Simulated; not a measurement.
# SeZn, a composed functional: a self-consistent calculation at fixed positions

Program: an electronic-structure code (development build), plane waves with its own PAW datasets. The cell is a known structure type with other elements put in, then strained and with its atoms displaced. It was generated, and needn't be a real material.

## Input

Lengths are in Å, energies in eV and positions fractional. Keys for the starting density, mixing and convergence are left out.

```yaml
crystal:
  lattice:
    - [0.035681, 2.856397, 2.807791]
    - [2.83675, 0.059496, 2.783975]
    - [2.908248, 2.904079, -0.012002]
  atoms:
    - { symbol: Se, position: [0.987524, 0.019869, 0.00556] }
    - { symbol: Zn, position: [0.259678, 0.248508, 0.233518] }
kpoints:
  mp_grid: { grid: [3, 4, 3], shift: [0, 0, 0] }
magnetization:
  spin_polarized: false
scf:
  occupations: { method: cold, width: 0.1612 }
hamiltonian:
  pseudopotentials: { kind: paw }
  xc: { exchange: pbe, correlation: pbe, exx: { coeff: 0.356 } }
basis:
  ecutwfc: 420
```

## Result

The hybrid ran on the mesh above. Its free energy and density were then corrected to a 6×6×5 mesh, by adding the change that a PBE run showed between the two meshes.

- Free energy: -8791.9329 eV per cell, -4395.9664 eV per atom (its zero depends on the PAW datasets)
- Valence electrons: 28
- k-points at the start of the run: 19
- Spin: not polarised

Electrons near each atom are the smooth valence density's integral over a sphere (radii in Å: Se 1.40, Zn 1.40). The spheres may overlap, only waves up to 11 Å⁻¹ are summed, and the values aren't ionic charges.

| Atom | Electrons |
|---|---|
| Se 1 | 15.17 |
| Zn 2 | 11.27 |

Long-wave Fourier components of the smooth valence density, as its integral over the cell times exp(-iG·r), in electrons:

| h k l | d, Å | Re | Im |
|---|---|---|---|
| 0 0 1 | 3.323 | 12.5 | -9.23 |
| 1 1 1 | 3.305 | 11.1 | 7.88 |
| 1 0 0 | 3.251 | 10.9 | -7.86 |
| 0 1 0 | 3.215 | 11.4 | -10.1 |
| 0 1 1 | 2.853 | 2.25 | -2.61 |
| 1 0 1 | 2.849 | 2.33 | 0.10 |
| 1 1 0 | 2.802 | 2.27 | -0.05 |
| 1 1 2 | 2.055 | 14.4 | 0.12 |
| 1 0 -1 | 2.012 | 14.2 | -0.20 |
| 2 1 1 | 2.002 | 14.2 | -0.08 |
| 0 1 -1 | 1.993 | 14.1 | -1.31 |
| 1 2 1 | 1.986 | 13.9 | -1.17 |
| 1 -1 0 | 1.979 | 13.9 | 1.08 |
| 0 1 2 | 1.741 | 5.27 | 4.26 |

This state isn't known to be the ground state.
